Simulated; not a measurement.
# Ag2Ge2Ca, PBEsol with spin-orbit coupling: a self-consistent calculation at fixed positions

Program: an electronic-structure code (development build), plane waves with its own PAW datasets. The cell is strained, with displaced atoms. It was generated, and needn't be a real material.

## Input

Lengths are in Å, energies in eV and positions fractional. Keys for the starting density, mixing and convergence are left out.

```yaml
crystal:
  lattice:
    - [0.019703, 4.32474, -0.017954]
    - [4.126461, 0.019703, -0.146023]
    - [2.257381, 2.194882, -5.587268]
  atoms:
    - { symbol: Ag, position: [0.810391, 0.242465, 0.514667] }
    - { symbol: Ag, position: [0.266187, 0.765478, 0.504779] }
    - { symbol: Ge, position: [0.408317, 0.404452, 0.196504] }
    - { symbol: Ge, position: [0.606334, 0.625314, 0.730354] }
    - { symbol: Ca, position: [0.007972, 0.949279, 0.97762] }
kpoints:
  mp_grid: { grid: [5, 5, 4], shift: [0.0, 0.0, 0.5] }
magnetization:
  noncollinear: true
  spin_orbit: true
scf:
  occupations: { method: fermi_dirac, width: 0.092 }
hamiltonian:
  pseudopotentials: { kind: paw_fr }
  xc: pbesol
basis:
  ecutwfc: 420
```

## Result

- Free energy: -25350.9883 eV per cell, -5070.1977 eV per atom (its zero depends on the PAW datasets)
- Energy extrapolated to zero smearing: -25350.9659 eV per cell
- Valence electrons: 76
- k-points at the start of the run: 50
- Spin: spinor wavefunctions, with every site's spin moment under 0.01 μB

Electrons near each atom are the smooth valence density's integral over a sphere (radii in Å: Ag 1.40, Ge 1.40, Ca 1.40). The spheres may overlap, only waves up to 11 Å⁻¹ are summed, and the values aren't ionic charges.

| Atom | Electrons |
|---|---|
| Ag 1 | 18.33 |
| Ag 2 | 18.32 |
| Ge 3 | 13.01 |
| Ge 4 | 13.35 |
| Ca 5 | 8.43 |

Long-wave Fourier components of the smooth valence density, as its integral over the cell times exp(-iG·r), in electrons:

| h k l | d, Å | Re | Im |
|---|---|---|---|
| 0 0 1 | 5.495 | -22.6 | 3.75 |
| 1 0 1 | 4.035 | -12.6 | -0.57 |
| 1 0 0 | 4.013 | -7.23 | -0.49 |
| 0 1 1 | 3.947 | -10.9 | 1.01 |
| 0 1 0 | 3.773 | -8.26 | 3.60 |
| 1 1 1 | 2.996 | 0.36 | 12.0 |
| 1 -1 0 | 2.969 | 0.37 | 4.17 |
| 0 1 2 | 2.836 | 15.4 | 7.11 |
| 1 0 2 | 2.806 | 21.0 | 4.52 |
| 1 0 -1 | 2.785 | 11.4 | -3.01 |
| 0 0 2 | 2.748 | 12.1 | -9.43 |
| 1 1 2 | 2.694 | 24.8 | -6.27 |
| 1 -1 -1 | 2.662 | 29.7 | -6.49 |
| 0 1 -1 | 2.648 | 11.9 | -2.34 |

This state isn't known to be the ground state.
